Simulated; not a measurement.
# CoPdF3, HSE06: a self-consistent calculation at fixed positions

Program: an electronic-structure code (development build), plane waves with its own PAW datasets. The cell is a known structure type with other elements put in, at an estimated volume. It was generated, and needn't be a real material.

## Input

Lengths are in Å, energies in eV and positions fractional. Keys for the starting density, mixing and convergence are left out.

```yaml
crystal:
  lattice:
    - [3.744226, 0.0, 0.0]
    - [0.0, 3.744226, 0.0]
    - [0.0, 0.0, 3.744226]
  atoms:
    - { symbol: Co, position: [0.5, 0.5, 0.5], spin: 3.0 }
    - { symbol: Pd, position: [0.0, 0.0, 0.0], spin: 1.0 }
    - { symbol: F, position: [0.5, 0.5, 0.0] }
    - { symbol: F, position: [0.0, 0.5, 0.5] }
    - { symbol: F, position: [0.5, 0.0, 0.5] }
kpoints:
  mp_grid: { grid: [5, 5, 5], shift: [0, 0, 0] }
magnetization:
  spin_polarized: true
scf:
  occupations: { method: gaussian, width: 0.0363 }
hamiltonian:
  pseudopotentials: { kind: paw }
  xc: hse06
basis:
  ecutwfc: 420
```

## Result

- Free energy: -14522.2270 eV per cell, -2904.4454 eV per atom (its zero depends on the PAW datasets)
- Energy extrapolated to zero smearing: -14522.2270 eV per cell
- Valence electrons: 56
- k-points at the start of the run: 10
- Spin: collinear
- Total spin moment of the cell: about 4.0 μB

Electrons near each atom are the smooth valence density's integral over a sphere (radii in Å: Co 1.39, Pd 1.40, F 0.96). The spheres may overlap, only waves up to 11 Å⁻¹ are summed, and the values aren't ionic charges. The spin moments are the program's own, from other spheres that don't overlap.

| Atom | Electrons | Spin moment, μB |
|---|---|---|
| Co 1 | 17.88 | 2.57 |
| Pd 2 | 16.79 | 0.89 |
| F 3 | 6.85 | 0.09 |
| F 4 | 6.85 | 0.09 |
| F 5 | 6.85 | 0.09 |

Long-wave Fourier components of the smooth valence density, as its integral over the cell times exp(-iG·r), in electrons:

| h k l | d, Å | Re | Im |
|---|---|---|---|
| 0 0 1 | 3.744 | -6.28 | 0.00 |
| 0 1 0 | 3.744 | -6.27 | 0.00 |
| 1 0 0 | 3.744 | -6.27 | 0.00 |
| 0 1 1 | 2.648 | 17.1 | 0.00 |
| 0 1 -1 | 2.648 | 17.0 | 0.00 |
| 1 0 1 | 2.648 | 17.0 | 0.00 |
| 1 0 -1 | 2.648 | 17.1 | 0.00 |
| 1 1 0 | 2.648 | 17.0 | 0.00 |
| 1 -1 0 | 2.648 | 17.2 | 0.00 |
| 1 1 1 | 2.162 | 11.2 | 0.00 |
| 1 1 -1 | 2.162 | 11.2 | 0.00 |
| 1 -1 1 | 2.162 | 11.1 | 0.00 |
| 1 -1 -1 | 2.162 | 11.4 | 0.00 |
| 0 0 2 | 1.872 | 27.1 | 0.00 |

This state isn't known to be the ground state. A hybrid can settle in a wrong state on a partly filled d or f shell, so these values are doubtful.
